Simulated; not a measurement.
# OsO2K2Cl4, PBE: a self-consistent calculation at fixed positions

Program: an electronic-structure code (development build), plane waves with its own PAW datasets. The cell is strained, with displaced atoms. It was generated, and needn't be a real material.

## Input

Lengths are in Å, energies in eV and positions fractional. Keys for the starting density, mixing and convergence are left out.

```yaml
crystal:
  lattice:
    - [-3.343289, 3.370033, 4.130741]
    - [3.517254, -3.479449, 4.357121]
    - [3.539432, 3.675592, -4.218149]
  atoms:
    - { symbol: Os, position: [0.996689, 0.988045, 0.99453] }
    - { symbol: O, position: [0.208088, 0.206811, 0.992629] }
    - { symbol: O, position: [0.789173, 0.793628, 0.010424] }
    - { symbol: K, position: [0.747251, 0.257428, 0.495392] }
    - { symbol: K, position: [0.237587, 0.748446, 0.49809] }
    - { symbol: Cl, position: [0.236043, 0.221464, 0.45265] }
    - { symbol: Cl, position: [0.220632, 0.779392, 0.005394] }
    - { symbol: Cl, position: [0.778073, 0.77316, 0.534478] }
    - { symbol: Cl, position: [0.777981, 0.230819, 0.004032] }
kpoints:
  mp_grid: { grid: [4, 3, 4], shift: [0.5, 0.5, 0.0] }
magnetization:
  spin_polarized: false
scf:
  occupations: { method: fermi_dirac }
  lower_state_search: "off"
hamiltonian:
  pseudopotentials: { kind: paw }
  xc: pbe
basis:
  ecutwfc: 420
```

## Result

- Free energy: -19918.3874 eV per cell, -2213.1542 eV per atom (its zero depends on the PAW datasets)
- Energy extrapolated to zero smearing: -19918.3844 eV per cell
- Valence electrons: 74
- k-points at the start of the run: 24
- Spin: not polarised

Electrons near each atom are the smooth valence density's integral over a sphere (radii in Å: Os 1.40, O 0.95, K 1.40, Cl 1.28). The spheres may overlap, only waves up to 11 Å⁻¹ are summed, and the values aren't ionic charges.

| Atom | Electrons |
|---|---|
| Os 1 | 15.95 |
| O 2 | 5.57 |
| O 3 | 5.63 |
| K 4 | 7.81 |
| K 5 | 7.81 |
| Cl 6 | 6.29 |
| Cl 7 | 6.51 |
| Cl 8 | 6.28 |
| Cl 9 | 6.38 |

Long-wave Fourier components of the smooth valence density, as its integral over the cell times exp(-iG·r), in electrons:

| h k l | d, Å | Re | Im |
|---|---|---|---|
| 0 1 0 | 5.532 | 19.2 | 0.89 |
| 0 1 -1 | 5.488 | 18.7 | 0.43 |
| 1 0 0 | 5.344 | 19.6 | 0.25 |
| 1 0 -1 | 5.312 | 17.9 | -0.20 |
| 0 0 1 | 5.124 | 9.95 | -0.72 |
| 1 -1 0 | 4.843 | 10.0 | -2.51 |
| 1 1 -1 | 4.240 | 9.46 | -0.21 |
| 1 -1 -1 | 3.522 | 15.0 | 0.12 |
| 1 -1 1 | 3.518 | 14.8 | 0.92 |
| 1 1 0 | 3.284 | 12.7 | 1.19 |
| 0 2 -1 | 3.267 | 12.4 | 0.67 |
| 1 1 -2 | 3.250 | 12.0 | 0.97 |
| 2 0 -1 | 3.119 | 11.8 | -0.61 |
| 0 1 1 | 3.038 | 10.1 | 0.70 |

This state isn't known to be the ground state.
